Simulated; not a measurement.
# NiZr7O16, r2SCAN: a self-consistent calculation at fixed positions

Program: an electronic-structure code (development build), plane waves with its own PAW datasets. The cell is a crystal's, with a point defect. It was generated, and needn't be a real material.

## Input

Lengths are in Å, energies in eV and positions fractional. Keys for the starting density, mixing and convergence are left out.

```yaml
crystal:
  lattice:
    - [0.0, 5.05758139, 5.05758139]
    - [5.05758139, 0.0, 5.05758139]
    - [5.05758139, 5.05758139, 0.0]
  atoms:
    - { symbol: Ni, position: [0.0, 0.0, 0.0], spin: 2.0 }
    - { symbol: Zr, position: [0.0, 0.0, 0.5] }
    - { symbol: Zr, position: [0.0, 0.5, 0.0] }
    - { symbol: Zr, position: [0.0, 0.5, 0.5] }
    - { symbol: Zr, position: [0.5, 0.0, 0.0] }
    - { symbol: Zr, position: [0.5, 0.0, 0.5] }
    - { symbol: Zr, position: [0.5, 0.5, 0.0] }
    - { symbol: Zr, position: [0.5, 0.5, 0.5] }
    - { symbol: O, position: [0.12750168, 0.12750168, 0.12750168] }
    - { symbol: O, position: [0.12750168, 0.12750168, 0.617494961] }
    - { symbol: O, position: [0.12750168, 0.617494961, 0.12750168] }
    - { symbol: O, position: [0.125, 0.625, 0.625] }
    - { symbol: O, position: [0.617494961, 0.12750168, 0.12750168] }
    - { symbol: O, position: [0.625, 0.125, 0.625] }
    - { symbol: O, position: [0.625, 0.625, 0.125] }
    - { symbol: O, position: [0.625, 0.625, 0.625] }
    - { symbol: O, position: [0.375, 0.375, 0.375] }
    - { symbol: O, position: [0.375, 0.375, 0.875] }
    - { symbol: O, position: [0.375, 0.875, 0.375] }
    - { symbol: O, position: [0.382505039, 0.87249832, 0.87249832] }
    - { symbol: O, position: [0.875, 0.375, 0.375] }
    - { symbol: O, position: [0.87249832, 0.382505039, 0.87249832] }
    - { symbol: O, position: [0.87249832, 0.87249832, 0.382505039] }
    - { symbol: O, position: [0.87249832, 0.87249832, 0.87249832] }
kpoints:
  mp_grid: { grid: [3, 3, 3], shift: [0.0, 0.0, 0.0] }
magnetization:
  spin_polarized: true
scf:
  occupations: { method: fermi_dirac, width: 0.0146 }
hamiltonian:
  pseudopotentials: { kind: paw }
  xc: r2scan
basis:
  ecutwfc: 500
total_charge: -2
```

## Result

- Free energy: -44318.9662 eV per cell, -1846.6236 eV per atom (its zero depends on the PAW datasets)
- Energy extrapolated to zero smearing: -44318.9662 eV per cell
- Valence electrons: 200
- k-points at the start of the run: 14 (the crystal's symmetry wasn't imposed)
- Spin: collinear
- Total spin moment of the cell: about 2.0 μB

Electrons near each atom are the smooth valence density's integral over a sphere (radii in Å: Ni 1.38, Zr 1.40, O 0.95). The spheres may overlap, only waves up to 11 Å⁻¹ are summed, and the values aren't ionic charges. The spin moments are the program's own, from other spheres that don't overlap.

| Atom | Electrons | Spin moment, μB |
|---|---|---|
| Ni 1 | 17.14 | 1.70 |
| Zr 2 | 10.28 | 0.00 |
| Zr 3 | 10.28 | 0.00 |
| Zr 4 | 10.28 | 0.00 |
| Zr 5 | 10.28 | 0.00 |
| Zr 6 | 10.28 | 0.00 |
| Zr 7 | 10.28 | 0.00 |
| Zr 8 | 10.29 | 0.00 |
| O 9 | 5.83 | 0.04 |
| O 10 | 5.83 | 0.04 |
| O 11 | 5.84 | 0.00 |
| O 12 | 5.88 | 0.00 |
| O 13 | 5.83 | 0.04 |
| O 14 | 5.88 | 0.00 |
| O 15 | 5.88 | 0.00 |
| O 16 | 5.88 | 0.00 |
| O 17 | 5.88 | 0.00 |
| O 18 | 5.88 | 0.00 |
| O 19 | 5.88 | 0.00 |
| O 20 | 5.83 | 0.04 |
| O 21 | 5.88 | 0.00 |
| O 22 | 5.84 | 0.00 |
| O 23 | 5.83 | 0.04 |
| O 24 | 5.83 | 0.04 |

Long-wave Fourier components of the smooth valence density, as its integral over the cell times exp(-iG·r), in electrons:

| h k l | d, Å | Re | Im |
|---|---|---|---|
| 0 0 1 | 5.840 | 6.27 | 0.00 |
| 0 1 0 | 5.840 | 6.23 | 0.00 |
| 1 0 0 | 5.840 | 6.27 | 0.00 |
| 1 1 1 | 5.840 | 6.27 | 0.00 |
| 0 1 1 | 5.058 | 5.68 | 0.00 |
| 1 0 1 | 5.058 | 5.68 | 0.00 |
| 1 1 0 | 5.058 | 5.68 | 0.00 |
| 0 1 -1 | 3.576 | 7.55 | 0.00 |
| 1 0 -1 | 3.576 | 7.59 | 0.00 |
| 1 1 2 | 3.576 | 7.59 | 0.00 |
| 1 2 1 | 3.576 | 7.55 | 0.00 |
| 1 -1 0 | 3.576 | 7.55 | 0.00 |
| 2 1 1 | 3.576 | 7.59 | 0.00 |
| 0 1 2 | 3.050 | 7.42 | 0.00 |

This state isn't known to be the ground state.
